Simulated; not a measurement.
# Sc2Pd4In2, PBE: a self-consistent calculation at fixed positions

Program: an electronic-structure code (development build), plane waves with its own PAW datasets. The cell is disordered. It was generated, and needn't be a real material.

## Input

Lengths are in Å, energies in eV and positions fractional. Keys for the starting density, mixing and convergence are left out.

```yaml
crystal:
  lattice:
    - [5.098788, 0.543208, 0.521825]
    - [0.226167, 5.099758, -0.256565]
    - [0.152152, -0.55574, 5.434024]
  atoms:
    - { symbol: Sc, position: [0.225118, 0.329898, 0.480518] }
    - { symbol: Sc, position: [0.865973, 0.212984, 0.12573] }
    - { symbol: Pd, position: [0.73148, 0.270413, 0.67001] }
    - { symbol: Pd, position: [0.016954, 0.811332, 0.376459] }
    - { symbol: Pd, position: [0.565865, 0.671168, 0.384855] }
    - { symbol: Pd, position: [0.84186, 0.751293, 0.812822] }
    - { symbol: In, position: [0.271429, 0.942313, 0.77251] }
    - { symbol: In, position: [0.315495, 0.412286, 0.990238] }
kpoints:
  mp_grid: { grid: [4, 4, 4], shift: [0.5, 0.0, 0.5] }
magnetization:
  spin_polarized: false
scf:
  occupations: { method: fermi_dirac }
  lower_state_search: "off"
hamiltonian:
  pseudopotentials: { kind: paw }
  xc: pbe
basis:
  ecutwfc: 420
```

## Result

- Free energy: -43360.2598 eV per cell, -5420.0325 eV per atom (its zero depends on the PAW datasets)
- Energy extrapolated to zero smearing: -43360.1886 eV per cell
- Valence electrons: 120
- k-points at the start of the run: 32
- Spin: not polarised

Electrons near each atom are the smooth valence density's integral over a sphere (radii in Å: Sc 1.40, Pd 1.40, In 1.40). The spheres may overlap, only waves up to 11 Å⁻¹ are summed, and the values aren't ionic charges.

| Atom | Electrons |
|---|---|
| Sc 1 | 9.78 |
| Sc 2 | 9.76 |
| Pd 3 | 17.48 |
| Pd 4 | 17.51 |
| Pd 5 | 17.43 |
| Pd 6 | 17.42 |
| In 7 | 11.86 |
| In 8 | 11.86 |

Long-wave Fourier components of the smooth valence density, as its integral over the cell times exp(-iG·r), in electrons:

| h k l | d, Å | Re | Im |
|---|---|---|---|
| 0 0 1 | 5.348 | -14.7 | 10.6 |
| 1 0 0 | 5.049 | 9.39 | 10.5 |
| 0 1 0 | 4.984 | -4.71 | 9.85 |
| 0 1 -1 | 4.001 | -6.91 | -16.0 |
| 1 0 1 | 3.963 | -5.50 | -4.37 |
| 1 1 0 | 3.881 | 10.2 | 4.93 |
| 1 0 -1 | 3.435 | 8.94 | -2.48 |
| 0 1 1 | 3.372 | 7.25 | -2.58 |
| 1 -1 0 | 3.287 | 16.1 | -6.81 |
| 1 1 -1 | 3.176 | -3.80 | 11.5 |
| 1 1 1 | 3.107 | -6.62 | 1.31 |
| 1 -1 1 | 3.097 | 14.3 | -5.80 |
| 0 0 2 | 2.674 | -5.88 | 17.9 |
| 1 -1 -1 | 2.575 | -15.1 | 13.0 |

This state isn't known to be the ground state.
